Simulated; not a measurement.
# Cu2Si2Sm2, PBE: a self-consistent calculation at fixed positions

Program: an electronic-structure code (development build), plane waves with its own PAW datasets. The cell matches entry 1542216 of the Crystallography Open Database, at 1.024 times its volume per atom.

## Input

Lengths are in Å, energies in eV and positions fractional. Keys for the starting density, mixing and convergence are left out.

```yaml
crystal:
  lattice:
    - [4.217887, 0.0, 0.0]
    - [-2.108943, 3.652801, 0.0]
    - [0.0, 0.0, 7.729265]
  atoms:
    - { symbol: Cu, position: [0.3333, 0.6667, 0.25] }
    - { symbol: Cu, position: [0.6666, 0.3333, 0.75] }
    - { symbol: Si, position: [0.3333, 0.6667, 0.75] }
    - { symbol: Si, position: [0.6666, 0.3333, 0.25] }
    - { symbol: Sm, position: [0.0, 0.0, 0.0] }
    - { symbol: Sm, position: [0.0, 0.0, 0.5] }
kpoints:
  mp_grid: { grid: [5, 5, 3], shift: [0.0, 0.0, 0.0] }
magnetization:
  spin_polarized: false
scf:
  occupations: { method: fermi_dirac }
  lower_state_search: "off"
hamiltonian:
  pseudopotentials: { kind: paw }
  xc: pbe
basis:
  ecutwfc: 420
```

## Result

- Free energy: -31005.5834 eV per cell, -5167.5972 eV per atom (its zero depends on the PAW datasets)
- Energy extrapolated to zero smearing: -31004.7892 eV per cell
- Valence electrons: 78
- k-points at the start of the run: 18
- Spin: not polarised

Electrons near each atom are the smooth valence density's integral over a sphere (radii in Å: Cu 1.40, Si 1.40, Sm 1.40). The spheres may overlap, only waves up to 11 Å⁻¹ are summed, and the values aren't ionic charges.

| Atom | Electrons |
|---|---|
| Cu 1 | 18.67 |
| Cu 2 | 18.67 |
| Si 3 | 3.40 |
| Si 4 | 3.40 |
| Sm 5 | 13.67 |
| Sm 6 | 13.67 |

Long-wave Fourier components of the smooth valence density, as its integral over the cell times exp(-iG·r), in electrons:

| h k l | d, Å | Re | Im |
|---|---|---|---|
| 0 0 2 | 3.865 | -14.5 | 0.00 |
| 0 1 0 | 3.653 | 2.96 | 0.00 |
| 1 -1 0 | 3.653 | 2.95 | -0.01 |
| 1 0 0 | 3.653 | 2.95 | -0.01 |
| 0 1 1 | 3.303 | 23.8 | 0.00 |
| 0 1 -1 | 3.303 | -23.8 | 0.00 |
| 1 -1 1 | 3.303 | 23.8 | 0.01 |
| 1 -1 -1 | 3.303 | -23.8 | -0.01 |
| 1 0 1 | 3.303 | -23.8 | -0.01 |
| 1 0 -1 | 3.303 | 23.8 | 0.01 |
| 0 1 2 | 2.655 | 29.5 | 0.00 |
| 0 1 -2 | 2.655 | 29.5 | 0.00 |
| 1 -1 2 | 2.655 | 29.5 | 0.00 |
| 1 -1 -2 | 2.655 | 29.5 | 0.00 |

This state isn't known to be the ground state.
